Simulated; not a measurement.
# Pd2Se2, RPBE: a self-consistent calculation at fixed positions

Program: an electronic-structure code (development build), plane waves with its own PAW datasets. The cell is a known structure type with other elements put in, at an estimated volume. It was generated, and needn't be a real material.

## Input

Lengths are in Å, energies in eV and positions fractional. Keys for the starting density, mixing and convergence are left out.

```yaml
crystal:
  lattice:
    - [5.06951155, 0.0, 0.0]
    - [0.0, 5.06951155, 0.0]
    - [0.0, 0.0, 6.30474877]
  atoms:
    - { symbol: Pd, position: [0.0, 0.5, 0.0] }
    - { symbol: Pd, position: [0.5, 0.0, 0.5] }
    - { symbol: Se, position: [0.0, 0.0, 0.25] }
    - { symbol: Se, position: [0.0, 0.0, 0.75] }
kpoints:
  mp_grid: { grid: [4, 4, 3], shift: [0.0, 0.0, 0.0] }
magnetization:
  spin_polarized: false
scf:
  occupations: { method: fermi_dirac }
  lower_state_search: "off"
hamiltonian:
  pseudopotentials: { kind: paw }
  xc: rpbe
basis:
  ecutwfc: 420
```

## Result

- Free energy: -24909.1995 eV per cell, -6227.2999 eV per atom (its zero depends on the PAW datasets)
- Energy extrapolated to zero smearing: -24909.1297 eV per cell
- Valence electrons: 68
- k-points at the start of the run: 12
- Spin: not polarised

Electrons near each atom are the smooth valence density's integral over a sphere (radii in Å: Pd 1.40, Se 1.40). The spheres may overlap, only waves up to 11 Å⁻¹ are summed, and the values aren't ionic charges.

| Atom | Electrons |
|---|---|
| Pd 1 | 16.82 |
| Pd 2 | 16.82 |
| Se 3 | 14.64 |
| Se 4 | 14.64 |

Long-wave Fourier components of the smooth valence density, as the integral over the cell of the density times exp(-iG·r), in electrons:

| h k l | d, Å | Re | Im |
|---|---|---|---|
| 0 1 0 | 5.069 | 27.3 | 0.00 |
| 1 0 0 | 5.069 | 27.3 | 0.00 |
| 0 1 1 | 3.951 | -27.6 | 0.00 |
| 0 1 -1 | 3.951 | -27.6 | 0.00 |
| 1 0 1 | 3.951 | 27.6 | 0.00 |
| 1 0 -1 | 3.951 | 27.6 | 0.00 |
| 1 1 0 | 3.585 | -2.39 | 0.00 |
| 1 -1 0 | 3.585 | -2.39 | 0.00 |
| 0 0 2 | 3.152 | 1.85 | 0.00 |
| 0 1 2 | 2.677 | -20.0 | 0.00 |
| 0 1 -2 | 2.677 | -20.0 | 0.00 |
| 1 0 2 | 2.677 | -20.0 | 0.00 |
| 1 0 -2 | 2.677 | -20.0 | 0.00 |
| 0 2 0 | 2.535 | 39.1 | 0.00 |

This state isn't known to be the ground state.
